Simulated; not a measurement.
# Ru3Zr3Si3, r2SCAN: a self-consistent calculation at fixed positions

Program: an electronic-structure code (development build), plane waves with its own PAW datasets. The cell is a slab in vacuum. It was generated, and needn't be a real material.

## Input

Lengths are in Å, energies in eV and positions fractional. Keys for the starting density, mixing and convergence are left out.

```yaml
crystal:
  lattice:
    - [6.857344, 0.0, 0.0]
    - [0.093347, 3.72952, 0.0]
    - [0.0, 0.0, 21.97726692]
  atoms:
    - { symbol: Ru, position: [0.113266, 0.046522, 0.57323201] }
    - { symbol: Ru, position: [0.113149, 0.002185, 0.43590396] }
    - { symbol: Ru, position: [0.499655, 0.05055, 0.50278189] }
    - { symbol: Zr, position: [0.457584, 0.473904, 0.38676329] }
    - { symbol: Zr, position: [0.472827, 0.508261, 0.61323671] }
    - { symbol: Zr, position: [0.821994, 0.540174, 0.50770241] }
    - { symbol: Si, position: [0.24978, 0.541535, 0.49829568] }
    - { symbol: Si, position: [0.754507, 0.022387, 0.58775924] }
    - { symbol: Si, position: [0.739572, 0.012712, 0.4152721] }
kpoints:
  mp_grid: { grid: [3, 5, 1], shift: [0.5, 0.5, 0.0] }
magnetization:
  spin_polarized: false
scf:
  occupations: { method: fermi_dirac }
  lower_state_search: "off"
hamiltonian:
  pseudopotentials: { kind: paw }
  xc: r2scan
efield:
  axis: 3
  dipole_correction: true
basis:
  ecutwfc: 500
```

## Result

- Free energy: -32173.2317 eV per cell, -3574.8035 eV per atom (its zero depends on the PAW datasets)
- Energy extrapolated to zero smearing: -32173.1179 eV per cell
- Valence electrons: 96
- k-points at the start of the run: 8
- Spin: not polarised

Electrons near each atom are the smooth valence density's integral over a sphere (radii in Å: Ru 1.40, Zr 1.40, Si 1.40). The spheres may overlap, only waves up to 11 Å⁻¹ are summed, and the values aren't ionic charges.

| Atom | Electrons |
|---|---|
| Ru 1 | 14.92 |
| Ru 2 | 14.99 |
| Ru 3 | 15.24 |
| Zr 4 | 9.82 |
| Zr 5 | 9.83 |
| Zr 6 | 10.05 |
| Si 7 | 3.70 |
| Si 8 | 3.63 |
| Si 9 | 3.43 |

Long-wave Fourier components of the smooth valence density, as its integral over the cell times exp(-iG·r), in electrons:

| h k l | d, Å | Re | Im |
|---|---|---|---|
| 0 0 1 | 21.977 | -84.9 | 1.70 |
| 0 0 2 | 10.989 | 57.0 | -2.76 |
| 0 0 3 | 7.326 | -24.8 | 2.85 |
| 1 0 0 | 6.855 | -7.81 | -10.7 |
| 1 0 1 | 6.544 | 4.45 | 9.42 |
| 1 0 -1 | 6.544 | 5.74 | 8.36 |
| 1 0 2 | 5.816 | 2.03 | -4.72 |
| 1 0 -2 | 5.816 | -0.32 | -3.26 |
| 0 0 4 | 5.494 | 0.26 | -2.06 |
| 1 0 3 | 5.005 | -6.69 | -1.95 |
| 1 0 -3 | 5.005 | -3.53 | -2.79 |
| 0 0 5 | 4.396 | 10.6 | 0.82 |
| 1 0 4 | 4.287 | 5.56 | 8.71 |
| 1 0 -4 | 4.287 | 1.61 | 7.95 |

This state isn't known to be the ground state.
